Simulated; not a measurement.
# Ge2Br6Rb2, r2SCAN: a self-consistent calculation at fixed positions

Program: an electronic-structure code (development build), plane waves with its own PAW datasets. The cell is a known structure type with other elements put in, at an estimated volume. It was generated, and needn't be a real material.

## Input

Lengths are in Å, energies in eV and positions fractional. Keys for the starting density, mixing and convergence are left out.

```yaml
crystal:
  lattice:
    - [8.332326, 0.0, 0.0]
    - [0.0, 7.240194, 0.0]
    - [-1.702087, 0.0, 5.805643]
  atoms:
    - { symbol: Ge, position: [0.1205, 0.25, 0.0738] }
    - { symbol: Ge, position: [0.8795, 0.75, 0.9262] }
    - { symbol: Br, position: [0.1256, 0.25, 0.6761] }
    - { symbol: Br, position: [0.8744, 0.75, 0.3239] }
    - { symbol: Br, position: [0.3233, 0.0062, 0.1878] }
    - { symbol: Br, position: [0.6767, 0.5062, 0.8122] }
    - { symbol: Br, position: [0.6767, 0.9938, 0.8122] }
    - { symbol: Br, position: [0.3233, 0.4938, 0.1878] }
    - { symbol: Rb, position: [0.7057, 0.25, 0.3257] }
    - { symbol: Rb, position: [0.2943, 0.75, 0.6743] }
kpoints:
  mp_grid: { grid: [3, 3, 3], shift: [0.5, 0.5, 0.0] }
magnetization:
  spin_polarized: false
scf:
  occupations: { method: cold, width: 0.0381 }
  lower_state_search: "off"
hamiltonian:
  pseudopotentials: { kind: paw }
  xc: r2scan
basis:
  ecutwfc: 500
```

## Result

- Free energy: -31930.7599 eV per cell, -3193.0760 eV per atom (its zero depends on the PAW datasets)
- Energy extrapolated to zero smearing: -31930.7599 eV per cell
- Valence electrons: 88
- k-points at the start of the run: 10
- Spin: not polarised

Electrons near each atom are the smooth valence density's integral over a sphere (radii in Å: Ge 1.40, Br 1.40, Rb 1.40). The spheres may overlap, only waves up to 11 Å⁻¹ are summed, and the values aren't ionic charges.

| Atom | Electrons |
|---|---|
| Ge 1 | 12.81 |
| Ge 2 | 12.81 |
| Br 3 | 6.12 |
| Br 4 | 6.12 |
| Br 5 | 6.13 |
| Br 6 | 6.13 |
| Br 7 | 6.13 |
| Br 8 | 6.13 |
| Rb 9 | 7.45 |
| Rb 10 | 7.45 |

Long-wave Fourier components of the smooth valence density, as its integral over the cell times exp(-iG·r), in electrons:

| h k l | d, Å | Re | Im |
|---|---|---|---|
| 1 0 0 | 7.996 | 12.4 | 0.00 |
| 0 0 1 | 5.806 | 19.1 | 0.00 |
| 1 0 -1 | 5.489 | 17.3 | 0.00 |
| 1 1 0 | 5.367 | -12.0 | 0.00 |
| 1 -1 0 | 5.367 | 12.0 | 0.00 |
| 0 1 1 | 4.529 | -13.2 | 0.00 |
| 0 1 -1 | 4.529 | 13.2 | 0.00 |
| 1 1 -1 | 4.374 | -18.1 | 0.00 |
| 1 -1 -1 | 4.374 | 18.1 | 0.00 |
| 1 0 1 | 4.173 | 3.92 | 0.00 |
| 2 0 0 | 3.998 | -18.5 | 0.00 |
| 2 0 -1 | 3.835 | -3.11 | 0.00 |
| 0 2 0 | 3.620 | -23.6 | 0.00 |
| 1 1 1 | 3.615 | -14.3 | 0.00 |

This state isn't known to be the ground state.
